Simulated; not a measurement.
# KYbS2, r2SCAN50: a self-consistent calculation at fixed positions

Program: an electronic-structure code (development build), plane waves with its own PAW datasets. The cell is strained, with displaced atoms. It was generated, and needn't be a real material.

## Input

Lengths are in Å, energies in eV and positions fractional. Keys for the starting density, mixing and convergence are left out.

```yaml
crystal:
  lattice:
    - [3.881556, 0.00551, 0.024984]
    - [-1.936006, 3.371847, -0.034188]
    - [0.042668, -2.295707, 7.201664]
  atoms:
    - { symbol: K, position: [9.1e-05, 0.007844, 0.998273], spin: 0.0 }
    - { symbol: Yb, position: [0.510457, 0.01979, 0.505788], spin: 1.0 }
    - { symbol: S, position: [0.22583, 0.486364, 0.68851], spin: 0.0 }
    - { symbol: S, position: [0.77219, 0.549555, 0.306298], spin: 0.0 }
kpoints:
  mp_grid: { grid: [5, 6, 3], shift: [0, 0, 0] }
magnetization:
  spin_polarized: true
scf:
  occupations: { method: fermi_dirac, width: 0.1237 }
hamiltonian:
  pseudopotentials: { kind: paw }
  xc: r2scan50
basis:
  ecutwfc: 500
```

## Result

- Free energy: -17157.7858 eV per cell, -4289.4465 eV per atom (its zero depends on the PAW datasets)
- Energy extrapolated to zero smearing: -17157.7858 eV per cell
- Valence electrons: 45
- k-points at the start of the run: 46
- Spin: collinear
- Total spin moment of the cell: about 1.0 μB

Electrons near each atom are the smooth valence density's integral over a sphere (radii in Å: K 1.40, Yb 1.40, S 1.32). The spheres may overlap, only waves up to 11 Å⁻¹ are summed, and the values aren't ionic charges. The spin moments are the program's own, from other spheres that don't overlap.

| Atom | Electrons | Spin moment, μB |
|---|---|---|
| K 1 | 7.86 | 0.00 |
| Yb 2 | 21.91 | 1.00 |
| S 3 | 5.57 | 0.00 |
| S 4 | 5.52 | 0.00 |

Long-wave Fourier components of the smooth valence density, as its integral over the cell times exp(-iG·r), in electrons:

| h k l | d, Å | Re | Im |
|---|---|---|---|
| 0 0 1 | 7.186 | -17.9 | 0.79 |
| 0 0 2 | 3.593 | 18.3 | -1.34 |
| 0 1 -1 | 3.340 | -10.5 | 1.04 |
| 1 0 0 | 3.331 | -10.6 | 1.13 |
| 1 -1 0 | 3.311 | -11.2 | -0.68 |
| 1 -1 1 | 3.224 | 16.5 | -0.10 |
| 1 0 -1 | 3.211 | 16.3 | -0.50 |
| 0 1 0 | 3.209 | 16.1 | -1.68 |
| 0 1 -2 | 2.877 | 24.9 | -1.80 |
| 1 0 1 | 2.863 | 24.9 | -1.45 |
| 1 -1 -1 | 2.829 | 24.8 | 2.13 |
| 1 -1 2 | 2.673 | -7.88 | 0.95 |
| 1 0 -2 | 2.649 | -8.15 | -0.26 |
| 0 1 1 | 2.641 | -8.06 | 2.00 |

This state isn't known to be the ground state.
